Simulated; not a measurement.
# Na2Eu2As2S8, PBE: a self-consistent calculation at fixed positions

Program: an electronic-structure code (development build), plane waves with its own PAW datasets. The cell matches entry 4328830 of the Crystallography Open Database, at 0.995 times its volume per atom.

## Input

Lengths are in Å, energies in eV and positions fractional. Keys for the starting density, mixing and convergence are left out.

```yaml
crystal:
  lattice:
    - [-9.980545, 0.0, 0.0]
    - [0.0, -4.972055, 3.375777]
    - [0.0, 4.972055, 3.375777]
  atoms:
    - { symbol: Na, position: [0.75, 0.7772, 0.4094] }
    - { symbol: Na, position: [0.25, 0.4094, 0.7772] }
    - { symbol: Eu, position: [0.5, 0.03778, 0.03778] }
    - { symbol: Eu, position: [0.0, 0.03778, 0.03778] }
    - { symbol: As, position: [0.25, 0.78297, 0.34903] }
    - { symbol: As, position: [0.75, 0.34903, 0.78297] }
    - { symbol: S, position: [0.4285, 0.5986, 0.1728] }
    - { symbol: S, position: [0.5715, 0.1728, 0.5986] }
    - { symbol: S, position: [0.0715, 0.5986, 0.1728] }
    - { symbol: S, position: [0.9285, 0.1728, 0.5986] }
    - { symbol: S, position: [0.25, 0.8603, 0.7297] }
    - { symbol: S, position: [0.75, 0.7297, 0.8603] }
    - { symbol: S, position: [0.75, 0.3113, 0.1275] }
    - { symbol: S, position: [0.25, 0.1275, 0.3113] }
kpoints:
  mp_grid: { grid: [2, 3, 3], shift: [0.5, 0.0, 0.0] }
magnetization:
  spin_polarized: false
scf:
  occupations: { method: fermi_dirac }
  lower_state_search: "off"
hamiltonian:
  pseudopotentials: { kind: paw }
  xc: pbe
basis:
  ecutwfc: 420
```

## Result

- Free energy: -37434.0534 eV per cell, -2673.8610 eV per atom (its zero depends on the PAW datasets)
- Energy extrapolated to zero smearing: -37433.1446 eV per cell
- Valence electrons: 130
- k-points at the start of the run: 4
- Spin: not polarised

Electrons near each atom are the smooth valence density's integral over a sphere (radii in Å: Na 1.40, Eu 1.40, As 1.40, S 1.32). The spheres may overlap, only waves up to 11 Å⁻¹ are summed, and the values aren't ionic charges.

| Atom | Electrons |
|---|---|
| Na 1 | 8.29 |
| Na 2 | 8.29 |
| Eu 3 | 14.67 |
| Eu 4 | 14.67 |
| As 5 | 14.72 |
| As 6 | 14.72 |
| S 7 | 5.39 |
| S 8 | 5.39 |
| S 9 | 5.39 |
| S 10 | 5.39 |
| S 11 | 5.42 |
| S 12 | 5.42 |
| S 13 | 5.45 |
| S 14 | 5.45 |

Long-wave Fourier components of the smooth valence density, as its integral over the cell times exp(-iG·r), in electrons:

| h k l | d, Å | Re | Im |
|---|---|---|---|
| 0 0 1 | 5.586 | 17.3 | -3.13 |
| 0 1 0 | 5.586 | 17.3 | -3.13 |
| 2 0 0 | 4.990 | -20.9 | 0.00 |
| 0 1 -1 | 4.972 | -13.3 | 0.00 |
| 1 0 1 | 4.874 | -16.1 | 5.15 |
| 1 0 -1 | 4.874 | 16.1 | 5.15 |
| 1 1 0 | 4.874 | 16.1 | -5.15 |
| 1 -1 0 | 4.874 | -16.1 | -5.15 |
| 1 1 -1 | 4.450 | -0.19 | 0.00 |
| 1 -1 1 | 4.450 | 0.19 | 0.00 |
| 2 0 1 | 3.721 | 26.5 | -12.2 |
| 2 0 -1 | 3.721 | 26.5 | 12.2 |
| 2 1 0 | 3.721 | 26.5 | -12.2 |
| 2 -1 0 | 3.721 | 26.5 | 12.2 |

This state isn't known to be the ground state.
